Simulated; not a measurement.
# K2AlF5, BLYP: a self-consistent calculation at fixed positions

Program: an electronic-structure code (development build), plane waves with its own PAW datasets. The cell matches entry 1000479 of the Crystallography Open Database, at 1.011 times its volume per atom.

## Input

Lengths are in Å, energies in eV and positions fractional. Keys for the starting density, mixing and convergence are left out.

```yaml
crystal:
  lattice:
    - [5.986437, 0.0, 0.0]
    - [0.0, 5.986437, 0.0]
    - [0.0, 0.0, 3.712293]
  atoms:
    - { symbol: K, position: [0.0, 0.5, 0.5] }
    - { symbol: K, position: [0.5, 0.0, 0.5] }
    - { symbol: Al, position: [0.0, 0.0, 0.0] }
    - { symbol: F, position: [0.0, 0.0, 0.5] }
    - { symbol: F, position: [0.219, 0.219, 0.0] }
    - { symbol: F, position: [0.781, 0.219, 0.0] }
    - { symbol: F, position: [0.781, 0.781, 0.0] }
    - { symbol: F, position: [0.219, 0.781, 0.0] }
kpoints:
  mp_grid: { grid: [3, 3, 5], shift: [0.5, 0.5, 0.0] }
magnetization:
  spin_polarized: false
scf:
  occupations: { method: fermi_dirac }
  lower_state_search: "off"
hamiltonian:
  pseudopotentials: { kind: paw }
  xc: blyp
basis:
  ecutwfc: 420
```

## Result

- Free energy: -7694.4728 eV per cell, -961.8091 eV per atom (its zero depends on the PAW datasets)
- Energy extrapolated to zero smearing: -7694.4728 eV per cell
- Valence electrons: 56
- k-points at the start of the run: 9
- Spin: not polarised

Electrons near each atom are the smooth valence density's integral over a sphere (radii in Å: K 1.40, Al 1.40, F 0.96). The spheres may overlap, only waves up to 11 Å⁻¹ are summed, and the values aren't ionic charges.

| Atom | Electrons |
|---|---|
| K 1 | 7.83 |
| K 2 | 7.83 |
| Al 3 | 4.01 |
| F 4 | 6.81 |
| F 5 | 6.74 |
| F 6 | 6.74 |
| F 7 | 6.74 |
| F 8 | 6.74 |

Long-wave Fourier components of the smooth valence density, as its integral over the cell times exp(-iG·r), in electrons:

| h k l | d, Å | Re | Im |
|---|---|---|---|
| 0 1 0 | 5.986 | 13.6 | 0.00 |
| 1 0 0 | 5.986 | 13.6 | 0.00 |
| 1 1 0 | 4.233 | -4.65 | 0.00 |
| 1 -1 0 | 4.233 | -4.65 | 0.00 |
| 0 0 1 | 3.712 | 7.27 | 0.00 |
| 0 1 1 | 3.155 | -0.81 | 0.00 |
| 0 1 -1 | 3.155 | -0.81 | 0.00 |
| 1 0 1 | 3.155 | -0.81 | 0.00 |
| 1 0 -1 | 3.155 | -0.81 | 0.00 |
| 0 2 0 | 2.993 | -4.53 | 0.00 |
| 2 0 0 | 2.993 | -4.53 | 0.00 |
| 1 1 1 | 2.791 | 5.25 | 0.00 |
| 1 1 -1 | 2.791 | 5.25 | 0.00 |
| 1 -1 1 | 2.791 | 5.25 | 0.00 |

This state isn't known to be the ground state.
